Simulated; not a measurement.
# Ti2O4, Hartree-Fock: a self-consistent calculation at fixed positions

Program: an electronic-structure code (development build), plane waves with its own PAW datasets. The cell is strained, with displaced atoms. It was generated, and needn't be a real material.

## Input

Lengths are in Å, energies in eV and positions fractional. Keys for the starting density, mixing and convergence are left out.

```yaml
crystal:
  lattice:
    - [-1.83724465, 1.80481301, 4.67857098]
    - [1.92534369, -1.96043513, 4.77544437]
    - [1.85496769, 1.97815817, -4.74042709]
  atoms:
    - { symbol: Ti, position: [0.00212617, 0.99520446, 0.00065921], spin: 1.0 }
    - { symbol: Ti, position: [0.75115847, 0.2463737, 0.49490862], spin: 1.0 }
    - { symbol: O, position: [0.18208803, 0.1801026, 0.00583834], spin: 0.0 }
    - { symbol: O, position: [0.93200456, 0.42949623, 0.50451225], spin: 0.0 }
    - { symbol: O, position: [0.57594037, 0.06703782, 0.49703126], spin: 0.0 }
    - { symbol: O, position: [0.81650656, 0.82269923, 0.00136591], spin: 0.0 }
kpoints:
  mp_grid: { grid: [3, 3, 4], shift: [0, 0, 0] }
magnetization:
  spin_polarized: true
scf:
  occupations: { method: fermi_dirac, width: 0.0987 }
hamiltonian:
  pseudopotentials: { kind: paw }
  xc: hf
basis:
  ecutwfc: 420
```

## Result

The hybrid ran on the mesh above. Its free energy and density were then corrected to a 5×5×7 mesh, by adding the change that a PBE run showed between the two meshes.

- Free energy: -7192.7578 eV per cell, -1198.7930 eV per atom (its zero depends on the PAW datasets)
- Valence electrons: 48
- k-points at the start of the run: 19
- Spin: collinear, with every site's spin moment under 0.01 μB

Electrons near each atom are the smooth valence density's integral over a sphere (radii in Å: Ti 1.40, O 0.95). The spheres may overlap, only waves up to 11 Å⁻¹ are summed, and the values aren't ionic charges.

| Atom | Electrons |
|---|---|
| Ti 1 | 12.69 |
| Ti 2 | 12.87 |
| O 3 | 6.09 |
| O 4 | 6.12 |
| O 5 | 6.10 |
| O 6 | 6.10 |

Long-wave Fourier components of the smooth valence density, as its integral over the cell times exp(-iG·r), in electrons:

| h k l | d, Å | Re | Im |
|---|---|---|---|
| 1 1 -1 | 4.724 | -0.22 | 0.13 |
| 0 1 -1 | 3.551 | 12.3 | 12.6 |
| 0 1 0 | 3.532 | 12.3 | -11.8 |
| 1 0 -1 | 3.487 | 11.5 | -12.2 |
| 1 0 0 | 3.471 | 11.9 | 11.9 |
| 0 0 1 | 2.687 | 0.00 | -0.42 |
| 1 -1 0 | 2.660 | -0.01 | 0.33 |
| 1 2 -2 | 2.460 | -2.26 | 2.15 |
| 1 2 -1 | 2.442 | -2.03 | -1.78 |
| 2 1 -2 | 2.398 | -1.83 | -2.32 |
| 2 1 -1 | 2.382 | -1.78 | 1.88 |
| 2 2 -2 | 2.362 | 7.63 | 0.03 |
| 0 2 -1 | 2.355 | 1.72 | 0.29 |
| 1 1 -2 | 2.345 | 1.90 | -0.31 |

This state isn't known to be the ground state. A hybrid can settle in a wrong state on a partly filled d or f shell, so these values are doubtful.
